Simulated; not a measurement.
# CeSi2, r2SCAN: a self-consistent calculation at fixed positions

Program: an electronic-structure code (development build), plane waves with its own PAW datasets. The cell is a known structure type with other elements put in, then strained and with its atoms displaced. It was generated, and needn't be a real material.

## Input

Lengths are in Å, energies in eV and positions fractional. Keys for the starting density, mixing and convergence are left out.

```yaml
crystal:
  lattice:
    - [4.323871, -0.083317, -0.144732]
    - [-2.234091, 3.594017, -0.032263]
    - [-0.142955, -0.119331, 4.087025]
  atoms:
    - { symbol: Ce, position: [0.996649, 0.010479, 0.004954] }
    - { symbol: Si, position: [0.30492, 0.648066, 0.513068] }
    - { symbol: Si, position: [0.68871, 0.339162, 0.514905] }
kpoints:
  mp_grid: { grid: [5, 5, 5], shift: [0.5, 0.0, 0.0] }
magnetization:
  spin_polarized: false
scf:
  occupations: { method: fermi_dirac }
  lower_state_search: standard
hamiltonian:
  pseudopotentials: { kind: paw }
  xc: r2scan
basis:
  ecutwfc: 500
```

## Result

- Free energy: -7869.5373 eV per cell, -2623.1791 eV per atom (its zero depends on the PAW datasets)
- Energy extrapolated to zero smearing: -7869.4717 eV per cell
- Valence electrons: 20
- k-points at the start of the run: 63
- Spin: not polarised

Electrons near each atom are the smooth valence density's integral over a sphere (radii in Å: Ce 1.40, Si 1.40). The spheres may overlap, only waves up to 11 Å⁻¹ are summed, and the values aren't ionic charges.

| Atom | Electrons |
|---|---|
| Ce 1 | 9.33 |
| Si 2 | 3.53 |
| Si 3 | 3.53 |

Long-wave Fourier components of the smooth valence density, as its integral over the cell times exp(-iG·r), in electrons:

| h k l | d, Å | Re | Im |
|---|---|---|---|
| 0 0 1 | 4.074 | 2.83 | 0.15 |
| 1 -1 0 | 3.757 | 4.16 | 0.60 |
| 1 0 0 | 3.617 | 4.81 | 0.10 |
| 0 1 0 | 3.546 | 3.93 | -0.47 |
| 1 0 -1 | 2.834 | 4.68 | 0.28 |
| 1 -1 -1 | 2.803 | 4.92 | 0.53 |
| 0 1 -1 | 2.759 | 4.76 | -0.01 |
| 1 -1 1 | 2.723 | 4.58 | 0.11 |
| 0 1 1 | 2.598 | 4.01 | -0.35 |
| 1 0 1 | 2.592 | 3.65 | -0.06 |
| 2 -1 0 | 2.157 | 2.33 | 0.21 |
| 1 -2 0 | 2.111 | 2.06 | 0.27 |
| 0 0 2 | 2.037 | 1.58 | -0.11 |
| 1 1 0 | 2.037 | 1.62 | -0.07 |

This state isn't known to be the ground state.
